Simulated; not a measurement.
# Sm4In2, a composed functional: a self-consistent calculation at fixed positions

Program: an electronic-structure code (development build), plane waves with its own PAW datasets. The cell matches entry 1539141 of the Crystallography Open Database, at 1.000 times its volume per atom.

## Input

Lengths are in Å, energies in eV and positions fractional. Keys for the starting density, mixing and convergence are left out.

```yaml
crystal:
  lattice:
    - [2.726697, 4.722775, 0.0]
    - [-2.726697, 4.722775, 0.0]
    - [0.0, 0.0, 6.805244]
  atoms:
    - { symbol: Sm, position: [0.3333, 0.3334, 0.75] }
    - { symbol: Sm, position: [0.6666, 0.6667, 0.25] }
    - { symbol: In, position: [0.3333, 0.3334, 0.25] }
    - { symbol: In, position: [0.6666, 0.6667, 0.75] }
    - { symbol: Sm, position: [0.0, 0.0, 0.0] }
    - { symbol: Sm, position: [0.0, 0.0, 0.5] }
kpoints:
  mp_grid: { grid: [4, 4, 3], shift: [0.0, 0.0, 0.0] }
magnetization:
  spin_polarized: false
scf:
  occupations: { method: cold, width: 0.0569 }
hamiltonian:
  pseudopotentials: { kind: paw }
  xc: { exchange: r2scan, correlation: pbesol }
basis:
  ecutwfc: 500
```

## Result

- Free energy: -44300.7408 eV per cell, -7383.4568 eV per atom (its zero depends on the PAW datasets)
- Energy extrapolated to zero smearing: -44300.7497 eV per cell
- Valence electrons: 90
- k-points at the start of the run: 26 (the crystal's symmetry wasn't imposed)
- Spin: not polarised

Electrons near each atom are the smooth valence density's integral over a sphere (radii in Å: Sm 1.40, In 1.40). The spheres may overlap, only waves up to 11 Å⁻¹ are summed, and the values aren't ionic charges.

| Atom | Electrons |
|---|---|
| Sm 1 | 13.75 |
| Sm 2 | 13.75 |
| In 3 | 11.60 |
| In 4 | 11.60 |
| Sm 5 | 13.73 |
| Sm 6 | 13.73 |

Long-wave Fourier components of the smooth valence density, as its integral over the cell times exp(-iG·r), in electrons:

| h k l | d, Å | Re | Im |
|---|---|---|---|
| 0 1 0 | 4.723 | 1.70 | 0.01 |
| 1 0 0 | 4.723 | 1.70 | -0.01 |
| 1 1 0 | 4.723 | 1.71 | 0.00 |
| 0 1 1 | 3.880 | 2.42 | -0.01 |
| 0 1 -1 | 3.880 | -2.42 | -0.01 |
| 1 0 1 | 3.880 | 2.42 | -0.01 |
| 1 0 -1 | 3.880 | -2.42 | -0.01 |
| 1 1 1 | 3.880 | -2.42 | 0.01 |
| 1 1 -1 | 3.880 | 2.42 | 0.01 |
| 0 0 2 | 3.403 | -17.0 | 0.00 |
| 0 1 2 | 2.761 | 30.8 | -0.02 |
| 0 1 -2 | 2.761 | 30.8 | 0.01 |
| 1 0 2 | 2.761 | 30.8 | -0.01 |
| 1 0 -2 | 2.761 | 30.8 | 0.02 |

This state isn't known to be the ground state.
